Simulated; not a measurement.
# Ru3U, HSE06: a self-consistent calculation at fixed positions

Program: an electronic-structure code (development build), plane waves with its own PAW datasets. The cell matches entry 1527902 of the Crystallography Open Database, at 1.025 times its volume per atom.

## Input

Lengths are in Å, energies in eV and positions fractional. Keys for the starting density, mixing and convergence are left out.

```yaml
crystal:
  lattice:
    - [4.010307, 0.0, 0.0]
    - [0.0, 4.010307, 0.0]
    - [0.0, 0.0, 4.010307]
  atoms:
    - { symbol: Ru, position: [0.0, 0.5, 0.5] }
    - { symbol: Ru, position: [0.5, 0.0, 0.5] }
    - { symbol: Ru, position: [0.5, 0.5, 0.0] }
    - { symbol: U, position: [0.0, 0.0, 0.0] }
kpoints:
  mp_grid: { grid: [3, 3, 3], shift: [0, 0, 0] }
magnetization:
  spin_polarized: false
scf:
  occupations: { method: fermi_dirac, width: 0.0301 }
hamiltonian:
  pseudopotentials: { kind: paw }
  xc: hse06
basis:
  ecutwfc: 420
```

## Result

The hybrid ran on the mesh above. Its free energy and density were then corrected to a 5×5×5 mesh, by adding the change that a PBE run showed between the two meshes.

- Free energy: -31732.1857 eV per cell, -7933.0464 eV per atom (its zero depends on the PAW datasets)
- Valence electrons: 62
- k-points at the start of the run: 4
- Spin: not polarised

Electrons near each atom are the smooth valence density's integral over a sphere (radii in Å: Ru 1.40, U 1.40). The spheres may overlap, only waves up to 11 Å⁻¹ are summed, and the values aren't ionic charges.

| Atom | Electrons |
|---|---|
| Ru 1 | 15.34 |
| Ru 2 | 15.34 |
| Ru 3 | 15.34 |
| U 4 | 11.12 |

Long-wave Fourier components of the smooth valence density, as the integral over the cell of the density times exp(-iG·r), in electrons:

| h k l | d, Å | Re | Im |
|---|---|---|---|
| 0 0 1 | 4.010 | -3.97 | 0.00 |
| 0 1 0 | 4.010 | -3.97 | 0.00 |
| 1 0 0 | 4.010 | -3.97 | 0.00 |
| 0 1 1 | 2.836 | -4.36 | 0.00 |
| 0 1 -1 | 2.836 | -4.36 | 0.00 |
| 1 0 1 | 2.836 | -4.36 | 0.00 |
| 1 0 -1 | 2.836 | -4.36 | 0.00 |
| 1 1 0 | 2.836 | -4.36 | 0.00 |
| 1 -1 0 | 2.836 | -4.36 | 0.00 |
| 1 1 1 | 2.315 | 24.4 | 0.00 |
| 1 1 -1 | 2.315 | 24.4 | 0.00 |
| 1 -1 1 | 2.315 | 24.4 | 0.00 |
| 1 -1 -1 | 2.315 | 24.4 | 0.00 |
| 0 0 2 | 2.005 | 19.0 | 0.00 |

This state isn't known to be the ground state.
